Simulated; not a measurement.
# Nd2Cu2O2S2, a composed functional: a self-consistent calculation at fixed positions

Program: an electronic-structure code (development build), plane waves with its own PAW datasets. The cell is strained, with displaced atoms. It was generated, and needn't be a real material.

## Input

Lengths are in Å, energies in eV and positions fractional. Keys for the starting density, mixing and convergence are left out.

```yaml
crystal:
  lattice:
    - [3.852433, -0.008373, 0.006693]
    - [-0.008373, 3.88176, -0.005839]
    - [0.014392, -0.012556, 8.307284]
  atoms:
    - { symbol: Nd, position: [0.267541, 0.268479, 0.153103] }
    - { symbol: Nd, position: [0.735571, 0.731453, 0.848822] }
    - { symbol: Cu, position: [0.23602, 0.781634, 0.496982] }
    - { symbol: Cu, position: [0.750717, 0.221191, 0.504273] }
    - { symbol: O, position: [0.246569, 0.737695, 0.012834] }
    - { symbol: O, position: [0.728889, 0.230167, 0.991215] }
    - { symbol: S, position: [0.252787, 0.268206, 0.682371] }
    - { symbol: S, position: [0.736241, 0.719302, 0.328914] }
kpoints:
  mp_grid: { grid: [5, 5, 2], shift: [0.0, 0.5, 0.5] }
magnetization:
  spin_polarized: false
scf:
  occupations: { method: gaussian, width: 0.0523 }
  lower_state_search: "off"
hamiltonian:
  pseudopotentials: { kind: paw }
  xc: { exchange: rpbe, correlation: lda }
basis:
  ecutwfc: 420
```

## Result

- Free energy: -31148.7236 eV per cell, -3893.5904 eV per atom (its zero depends on the PAW datasets)
- Energy extrapolated to zero smearing: -31148.6954 eV per cell
- Valence electrons: 90
- k-points at the start of the run: 25
- Spin: not polarised

Electrons near each atom are the smooth valence density's integral over a sphere (radii in Å: Nd 1.40, Cu 1.40, O 0.95, S 1.32). The spheres may overlap, only waves up to 11 Å⁻¹ are summed, and the values aren't ionic charges.

| Atom | Electrons |
|---|---|
| Nd 1 | 11.67 |
| Nd 2 | 11.63 |
| Cu 3 | 18.65 |
| Cu 4 | 18.65 |
| O 5 | 5.78 |
| O 6 | 5.78 |
| S 7 | 5.53 |
| S 8 | 5.55 |

Long-wave Fourier components of the smooth valence density, as its integral over the cell times exp(-iG·r), in electrons:

| h k l | d, Å | Re | Im |
|---|---|---|---|
| 0 0 1 | 8.307 | -15.3 | 0.08 |
| 0 0 2 | 4.154 | 32.3 | -0.10 |
| 0 1 0 | 3.882 | 3.15 | -0.09 |
| 1 0 0 | 3.852 | -1.22 | 0.01 |
| 0 1 -1 | 3.521 | -0.86 | -0.34 |
| 0 1 1 | 3.513 | -11.6 | 0.25 |
| 1 0 1 | 3.499 | -10.8 | 0.06 |
| 1 0 -1 | 3.490 | 5.35 | -0.48 |
| 0 1 -2 | 2.840 | 22.0 | 0.49 |
| 0 1 2 | 2.832 | -8.83 | 0.27 |
| 1 0 2 | 2.829 | -13.8 | 0.37 |
| 1 0 -2 | 2.820 | 16.5 | 0.52 |
| 0 0 3 | 2.769 | -26.6 | -0.29 |
| 1 -1 0 | 2.740 | -19.6 | -1.33 |

This state isn't known to be the ground state.
